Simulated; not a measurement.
# Ce2Ni4, PBE: a self-consistent calculation at fixed positions

Program: an electronic-structure code (development build), plane waves with its own PAW datasets. The cell matches entry 1524647 of the Crystallography Open Database, at 1.030 times its volume per atom.

## Input

Lengths are in Å, energies in eV and positions fractional. Keys for the starting density, mixing and convergence are left out.

```yaml
crystal:
  lattice:
    - [0.0, 3.64771, 3.64771]
    - [3.64771, 0.0, 3.64771]
    - [3.64771, 3.64771, 0.0]
  atoms:
    - { symbol: Ce, position: [0.0, 0.0, 0.0] }
    - { symbol: Ce, position: [0.25, 0.25, 0.25] }
    - { symbol: Ni, position: [0.625, 0.625, 0.625] }
    - { symbol: Ni, position: [0.125, 0.625, 0.625] }
    - { symbol: Ni, position: [0.625, 0.625, 0.125] }
    - { symbol: Ni, position: [0.625, 0.125, 0.625] }
kpoints:
  mp_grid: { grid: [4, 4, 4], shift: [0.0, 0.0, 0.0] }
magnetization:
  spin_polarized: false
scf:
  occupations: { method: fermi_dirac }
  lower_state_search: "off"
hamiltonian:
  pseudopotentials: { kind: paw }
  xc: pbe
basis:
  ecutwfc: 420
```

## Result

- Free energy: -36512.4345 eV per cell, -6085.4058 eV per atom (its zero depends on the PAW datasets)
- Energy extrapolated to zero smearing: -36512.2346 eV per cell
- Valence electrons: 96
- k-points at the start of the run: 8
- Spin: not polarised

Electrons near each atom are the smooth valence density's integral over a sphere (radii in Å: Ce 1.40, Ni 1.38). The spheres may overlap, only waves up to 11 Å⁻¹ are summed, and the values aren't ionic charges.

| Atom | Electrons |
|---|---|
| Ce 1 | 9.56 |
| Ce 2 | 9.56 |
| Ni 3 | 17.71 |
| Ni 4 | 17.71 |
| Ni 5 | 17.71 |
| Ni 6 | 17.71 |

Long-wave Fourier components of the smooth valence density, as its integral over the cell times exp(-iG·r), in electrons:

| h k l | d, Å | Re | Im |
|---|---|---|---|
| 0 1 0 | 4.212 | -14.8 | 14.8 |
| 1 0 0 | 4.212 | -14.8 | 14.8 |
| 1 1 1 | 4.212 | -14.8 | -14.8 |
| 0 0 1 | 4.212 | -14.8 | 14.8 |
| 0 1 -1 | 2.579 | 6.68 | 0.00 |
| 1 0 -1 | 2.579 | 6.68 | 0.00 |
| 1 1 2 | 2.579 | 6.68 | 0.00 |
| 1 2 1 | 2.579 | 6.68 | 0.00 |
| 1 -1 0 | 2.579 | 6.68 | 0.00 |
| 2 1 1 | 2.579 | 6.68 | 0.00 |
| 2 2 1 | 2.200 | 18.1 | -18.1 |
| 0 2 1 | 2.200 | 18.1 | 18.1 |
| 1 1 -1 | 2.200 | 18.1 | -18.1 |
| 1 2 0 | 2.200 | 18.1 | 18.1 |

This state isn't known to be the ground state.
